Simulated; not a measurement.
# Sr2V2O6, PBE +U: a self-consistent calculation at fixed positions

Program: an electronic-structure code (development build), plane waves with its own PAW datasets. The cell matches entry 1512117 of the Crystallography Open Database, at 1.032 times its volume per atom.

## Input

Lengths are in Å, energies in eV and positions fractional. Keys for the starting density, mixing and convergence are left out.

```yaml
crystal:
  lattice:
    - [3.88083164, 3.88083164, 0.0]
    - [0.0, 3.88083164, 3.88083164]
    - [3.88083164, 0.0, 3.88083164]
  atoms:
    - { symbol: Sr, position: [0.25, 0.25, 0.25] }
    - { symbol: Sr, position: [0.75, 0.75, 0.75] }
    - { symbol: V, position: [0.0, 0.0, 0.0] }
    - { symbol: V, position: [0.5, 0.5, 0.5] }
    - { symbol: O, position: [0.25, 0.75, 0.25] }
    - { symbol: O, position: [0.75, 0.25, 0.75] }
    - { symbol: O, position: [0.25, 0.25, 0.75] }
    - { symbol: O, position: [0.75, 0.75, 0.25] }
    - { symbol: O, position: [0.25, 0.75, 0.75] }
    - { symbol: O, position: [0.75, 0.25, 0.25] }
kpoints:
  mp_grid: { grid: [4, 4, 4], shift: [0.0, 0.0, 0.0] }
magnetization:
  spin_polarized: true
scf:
  occupations: { method: cold, width: 0.0625 }
hamiltonian:
  pseudopotentials: { kind: paw }
  xc: pbe
  hubbard:
    projectors: all-electron-ortho-atomic
    sites: [{ species: V, l: d, u: 5.83, j: 0.56 }]
basis:
  ecutwfc: 420
```

## Result

- Free energy: -16320.8866 eV per cell, -1632.0887 eV per atom (its zero depends on the PAW datasets)
- Energy extrapolated to zero smearing: -16320.8866 eV per cell
- Valence electrons: 82
- k-points at the start of the run: 36 (the crystal's symmetry wasn't imposed)
- Spin: collinear
- Total spin moment of the cell: about 2.0 μB

Electrons near each atom are the smooth valence density's integral over a sphere (radii in Å: Sr 1.40, V 1.40, O 0.95). The spheres may overlap, only waves up to 11 Å⁻¹ are summed, and the values aren't ionic charges. The spin moments are the program's own, from other spheres that don't overlap.

| Atom | Electrons | Spin moment, μB |
|---|---|---|
| Sr 1 | 8.08 | 0.00 |
| Sr 2 | 8.08 | 0.00 |
| V 3 | 13.19 | 0.84 |
| V 4 | 13.19 | 0.84 |
| O 5 | 5.75 | -0.03 |
| O 6 | 5.75 | -0.03 |
| O 7 | 5.75 | -0.03 |
| O 8 | 5.75 | -0.03 |
| O 9 | 5.75 | -0.02 |
| O 10 | 5.75 | -0.02 |

Long-wave Fourier components of the smooth valence density, as its integral over the cell times exp(-iG·r), in electrons:

| h k l | d, Å | Re | Im |
|---|---|---|---|
| 1 0 1 | 3.881 | 17.1 | 0.00 |
| 1 1 0 | 3.881 | 17.1 | 0.00 |
| 0 1 1 | 3.881 | 17.1 | 0.00 |
| 0 1 -1 | 2.744 | 15.0 | 0.00 |
| 1 2 1 | 2.744 | 14.9 | 0.00 |
| 1 -1 0 | 2.744 | 14.9 | 0.00 |
| 2 1 1 | 2.744 | 14.9 | 0.00 |
| 1 0 -1 | 2.744 | 15.0 | 0.00 |
| 1 1 2 | 2.744 | 15.0 | 0.00 |
| 1 0 2 | 2.340 | -0.08 | 0.00 |
| 1 1 -1 | 2.340 | 0.08 | 0.00 |
| 2 1 0 | 2.340 | 0.09 | 0.00 |
| 2 1 2 | 2.340 | -0.09 | 0.00 |
| 1 2 2 | 2.340 | -0.07 | 0.00 |

This state isn't known to be the ground state.
